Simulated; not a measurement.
# Pt3BEu, r2SCAN: a self-consistent calculation at fixed positions

Program: an electronic-structure code (development build), plane waves with its own PAW datasets. The cell is a known structure type with other elements put in, at an estimated volume. It was generated, and needn't be a real material.

## Input

Lengths are in Å, energies in eV and positions fractional. Keys for the starting density, mixing and convergence are left out.

```yaml
crystal:
  lattice:
    - [3.98390822, 0.0, 0.0]
    - [0.0, 3.98390822, 0.0]
    - [0.0, 0.0, 5.04958606]
  atoms:
    - { symbol: Pt, position: [0.5, 0.5, 0.1201] }
    - { symbol: B, position: [0.5, 0.5, 0.68] }
    - { symbol: Pt, position: [0.0, 0.5, 0.5209] }
    - { symbol: Pt, position: [0.5, 0.0, 0.5209] }
    - { symbol: Eu, position: [0.0, 0.0, 0.0] }
kpoints:
  mp_grid: { grid: [5, 5, 4], shift: [0.0, 0.0, 0.5] }
magnetization:
  spin_polarized: false
scf:
  occupations: { method: fermi_dirac }
  lower_state_search: standard
hamiltonian:
  pseudopotentials: { kind: paw }
  xc: r2scan
basis:
  ecutwfc: 500
```

## Result

- Free energy: -46544.3372 eV per cell, -9308.8674 eV per atom (its zero depends on the PAW datasets)
- Energy extrapolated to zero smearing: -46544.2961 eV per cell
- Valence electrons: 74
- k-points at the start of the run: 50 (the crystal's symmetry wasn't imposed)
- Spin: not polarised

Electrons near each atom are the smooth valence density's integral over a sphere (radii in Å: Pt 1.40, B 1.15, Eu 1.40). The spheres may overlap, only waves up to 11 Å⁻¹ are summed, and the values aren't ionic charges.

| Atom | Electrons |
|---|---|
| Pt 1 | 17.21 |
| B 2 | 3.14 |
| Pt 3 | 17.23 |
| Pt 4 | 17.23 |
| Eu 5 | 14.78 |

Long-wave Fourier components of the smooth valence density, as its integral over the cell times exp(-iG·r), in electrons:

| h k l | d, Å | Re | Im |
|---|---|---|---|
| 0 0 1 | 5.050 | -6.20 | -4.24 |
| 0 1 0 | 3.984 | -3.43 | 0.00 |
| 1 0 0 | 3.984 | -3.43 | 0.00 |
| 0 1 1 | 3.128 | 2.18 | 6.41 |
| 0 1 -1 | 3.128 | 2.17 | -6.41 |
| 1 0 1 | 3.128 | 2.18 | 6.41 |
| 1 0 -1 | 3.128 | 2.18 | -6.41 |
| 0 0 2 | 2.525 | 25.4 | -14.5 |
| 1 1 1 | 2.460 | 31.1 | -7.45 |
| 1 1 -1 | 2.460 | 31.1 | 7.44 |
| 1 -1 1 | 2.460 | 31.1 | -7.44 |
| 1 -1 -1 | 2.460 | 31.1 | 7.45 |
| 0 1 2 | 2.133 | 6.41 | 7.59 |
| 0 1 -2 | 2.133 | 6.40 | -7.59 |

This state isn't known to be the ground state.
